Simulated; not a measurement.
# Os2Al4, a composed functional: a self-consistent calculation at fixed positions

Program: an electronic-structure code (development build), plane waves with its own PAW datasets. The cell is a known structure type with other elements put in, then strained and with its atoms displaced. It was generated, and needn't be a real material.

## Input

Lengths are in Å, energies in eV and positions fractional. Keys for the starting density, mixing and convergence are left out.

```yaml
crystal:
  lattice:
    - [5.566487, -0.014528, -0.06236]
    - [-0.008908, 3.338826, -0.077954]
    - [-0.054265, -0.110634, 4.685404]
  atoms:
    - { symbol: Os, position: [0.998716, 0.989142, 0.150324] }
    - { symbol: Os, position: [0.505108, 0.491699, 0.833792] }
    - { symbol: Al, position: [0.807035, 0.986096, 0.641253] }
    - { symbol: Al, position: [0.188248, 0.001005, 0.629064] }
    - { symbol: Al, position: [0.309329, 0.483662, 0.369117] }
    - { symbol: Al, position: [0.690574, 0.500887, 0.382987] }
kpoints:
  mp_grid: { grid: [3, 5, 4], shift: [0.0, 0.0, 0.0] }
magnetization:
  spin_polarized: false
scf:
  occupations: { method: tetrahedron }
  lower_state_search: "off"
hamiltonian:
  pseudopotentials: { kind: paw }
  xc:
    exchange: { pbe: { weight: 1.0, kappa: 1.015, mu: 0.1659 } }
    correlation: pbe
basis:
  ecutwfc: 420
```

## Result

- Free energy: -24726.9021 eV per cell, -4121.1504 eV per atom (its zero depends on the PAW datasets)
- Valence electrons: 44
- k-points at the start of the run: 31
- Spin: not polarised

Electrons near each atom are the smooth valence density's integral over a sphere (radii in Å: Os 1.40, Al 1.40). The spheres may overlap, only waves up to 11 Å⁻¹ are summed, and the values aren't ionic charges.

| Atom | Electrons |
|---|---|
| Os 1 | 14.91 |
| Os 2 | 15.00 |
| Al 3 | 3.18 |
| Al 4 | 3.12 |
| Al 5 | 3.13 |
| Al 6 | 3.16 |

Long-wave Fourier components of the smooth valence density, as its integral over the cell times exp(-iG·r), in electrons:

| h k l | d, Å | Re | Im |
|---|---|---|---|
| 1 0 0 | 5.565 | 0.01 | 0.56 |
| 0 0 1 | 4.681 | 9.24 | 0.85 |
| 1 0 -1 | 3.623 | 1.33 | 17.3 |
| 1 0 1 | 3.542 | 0.60 | -16.6 |
| 0 1 0 | 3.336 | 0.00 | 0.13 |
| 1 -1 0 | 2.869 | 18.1 | -1.28 |
| 1 1 0 | 2.854 | 17.8 | 0.86 |
| 2 0 0 | 2.783 | 15.6 | -0.44 |
| 0 1 -1 | 2.779 | -0.03 | 13.1 |
| 0 1 1 | 2.658 | 1.48 | -12.4 |
| 1 1 -1 | 2.495 | 7.25 | -0.05 |
| 1 -1 1 | 2.478 | 7.59 | -0.11 |
| 2 0 -1 | 2.416 | 7.25 | -0.52 |
| 1 -1 -1 | 2.416 | 6.98 | -0.90 |

This state isn't known to be the ground state.
